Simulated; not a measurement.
# Rb2CdSe2N6, a composed functional: a self-consistent calculation at fixed positions

Program: an electronic-structure code (development build), plane waves with its own PAW datasets. The cell is a known structure type with other elements put in, at an estimated volume. It was generated, and needn't be a real material.

## Input

Lengths are in Å, energies in eV and positions fractional. Keys for the starting density, mixing and convergence are left out.

```yaml
crystal:
  lattice:
    - [5.812719, 0.0, 0.0]
    - [-2.90636, 5.033963, 0.0]
    - [0.0, -3.355972, 6.443931]
  atoms:
    - { symbol: Rb, position: [0.80396, 0.60782, 0.41178] }
    - { symbol: Rb, position: [0.19604, 0.39218, 0.58822] }
    - { symbol: Cd, position: [0.0, 0.0, 0.0] }
    - { symbol: Se, position: [0.624, 0.2479, 0.8719] }
    - { symbol: Se, position: [0.376, 0.7521, 0.1281] }
    - { symbol: "N", position: [0.74196, 0.01822, 0.76018] }
    - { symbol: "N", position: [0.74196, 0.48392, 0.76018] }
    - { symbol: "N", position: [0.27626, 0.01822, 0.76018] }
    - { symbol: "N", position: [0.25804, 0.98178, 0.23982] }
    - { symbol: "N", position: [0.72374, 0.98178, 0.23982] }
    - { symbol: "N", position: [0.25804, 0.51608, 0.23982] }
kpoints:
  mp_grid: { grid: [4, 4, 3], shift: [0.0, 0.5, 0.0] }
magnetization:
  spin_polarized: false
scf:
  occupations: { method: fermi_dirac, width: 0.0612 }
  lower_state_search: "off"
hamiltonian:
  pseudopotentials: { kind: paw }
  xc: { exchange: { b88: 0.25, rpw86: 0.75 }, correlation: pbe }
basis:
  ecutwfc: 420
```

## Result

- Free energy: -28197.9566 eV per cell, -2563.4506 eV per atom (its zero depends on the PAW datasets)
- Energy extrapolated to zero smearing: -28197.8635 eV per cell
- Valence electrons: 100
- k-points at the start of the run: 24
- Spin: not polarised

Electrons near each atom are the smooth valence density's integral over a sphere (radii in Å: Rb 1.40, Cd 1.40, Se 1.40, N 1.02). The spheres may overlap, only waves up to 11 Å⁻¹ are summed, and the values aren't ionic charges.

| Atom | Electrons |
|---|---|
| Rb 1 | 7.49 |
| Rb 2 | 7.49 |
| Cd 3 | 18.70 |
| Se 4 | 16.63 |
| Se 5 | 16.63 |
| N 6 | 4.79 |
| N 7 | 4.79 |
| N 8 | 4.79 |
| N 9 | 4.79 |
| N 10 | 4.79 |
| N 11 | 4.79 |

Long-wave Fourier components of the smooth valence density, as its integral over the cell times exp(-iG·r), in electrons:

| h k l | d, Å | Re | Im |
|---|---|---|---|
| 0 0 1 | 6.444 | 27.0 | 0.00 |
| 1 -1 0 | 4.872 | -0.15 | 0.00 |
| 0 1 -1 | 4.872 | -0.14 | 0.00 |
| 1 0 0 | 4.872 | -0.13 | 0.00 |
| 0 1 0 | 4.465 | 15.6 | 0.00 |
| 1 0 -1 | 4.465 | 15.6 | 0.00 |
| 1 -1 1 | 4.465 | 15.6 | 0.00 |
| 1 -1 -1 | 3.486 | -14.1 | 0.00 |
| 0 1 -2 | 3.486 | -14.1 | 0.00 |
| 1 0 1 | 3.486 | -14.1 | 0.00 |
| 0 0 2 | 3.222 | -4.08 | 0.00 |
| 0 1 1 | 3.066 | 40.5 | 0.00 |
| 1 0 -2 | 3.066 | 40.5 | 0.00 |
| 1 -1 2 | 3.066 | 40.4 | 0.00 |

This state isn't known to be the ground state.
